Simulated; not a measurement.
# Te4Mo2Sm2, PBE: a self-consistent calculation at fixed positions

Program: an electronic-structure code (development build), plane waves with its own PAW datasets. The cell is disordered. It was generated, and needn't be a real material.

## Input

Lengths are in Å, energies in eV and positions fractional. Keys for the starting density, mixing and convergence are left out.

```yaml
crystal:
  lattice:
    - [5.674255, 0.632635, -0.181433]
    - [0.855116, 6.584453, -0.240554]
    - [-0.874613, 0.910829, 6.598105]
  atoms:
    - { symbol: Te, position: [0.751517, 0.525861, 0.860309] }
    - { symbol: Te, position: [0.296805, 0.636657, 0.016925] }
    - { symbol: Te, position: [0.942837, 0.124623, 0.690636] }
    - { symbol: Te, position: [0.423061, 0.217719, 0.704299] }
    - { symbol: Mo, position: [0.973843, 0.532412, 0.482292] }
    - { symbol: Mo, position: [0.201643, 0.213126, 0.08307] }
    - { symbol: Sm, position: [0.392142, 0.813866, 0.461571] }
    - { symbol: Sm, position: [0.783101, 0.931764, 0.1038] }
kpoints:
  mp_grid: { grid: [4, 3, 3], shift: [0.0, 0.5, 0.5] }
magnetization:
  spin_polarized: false
scf:
  occupations: { method: fermi_dirac }
  lower_state_search: "off"
hamiltonian:
  pseudopotentials: { kind: paw }
  xc: pbe
basis:
  ecutwfc: 420
```

## Result

- Free energy: -54307.8683 eV per cell, -6788.4835 eV per atom (its zero depends on the PAW datasets)
- Energy extrapolated to zero smearing: -54306.9750 eV per cell
- Valence electrons: 124
- k-points at the start of the run: 19
- Spin: not polarised

Electrons near each atom are the smooth valence density's integral over a sphere (radii in Å: Te 1.40, Mo 1.40, Sm 1.40). The spheres may overlap, only waves up to 11 Å⁻¹ are summed, and the values aren't ionic charges.

| Atom | Electrons |
|---|---|
| Te 1 | 14.13 |
| Te 2 | 14.05 |
| Te 3 | 14.11 |
| Te 4 | 14.13 |
| Mo 5 | 12.24 |
| Mo 6 | 12.28 |
| Sm 7 | 13.65 |
| Sm 8 | 13.66 |

Long-wave Fourier components of the smooth valence density, as its integral over the cell times exp(-iG·r), in electrons:

| h k l | d, Å | Re | Im |
|---|---|---|---|
| 0 0 1 | 6.597 | 9.91 | 16.8 |
| 0 1 0 | 6.404 | -1.66 | -1.85 |
| 1 0 0 | 5.466 | 4.40 | -5.56 |
| 0 1 1 | 4.903 | 17.2 | -6.46 |
| 1 1 0 | 4.804 | -6.65 | -7.71 |
| 1 0 -1 | 4.613 | 7.56 | 3.24 |
| 0 1 -1 | 4.339 | -22.6 | 5.02 |
| 1 1 -1 | 3.997 | -1.38 | 4.38 |
| 1 0 1 | 3.895 | -9.55 | 0.66 |
| 1 1 1 | 3.779 | 11.2 | 16.0 |
| 1 -1 0 | 3.717 | 1.10 | 8.20 |
| 1 -1 -1 | 3.532 | 6.34 | 3.34 |
| 0 0 2 | 3.299 | 15.5 | -14.7 |
| 0 2 0 | 3.202 | -1.35 | -20.0 |

This state isn't known to be the ground state.
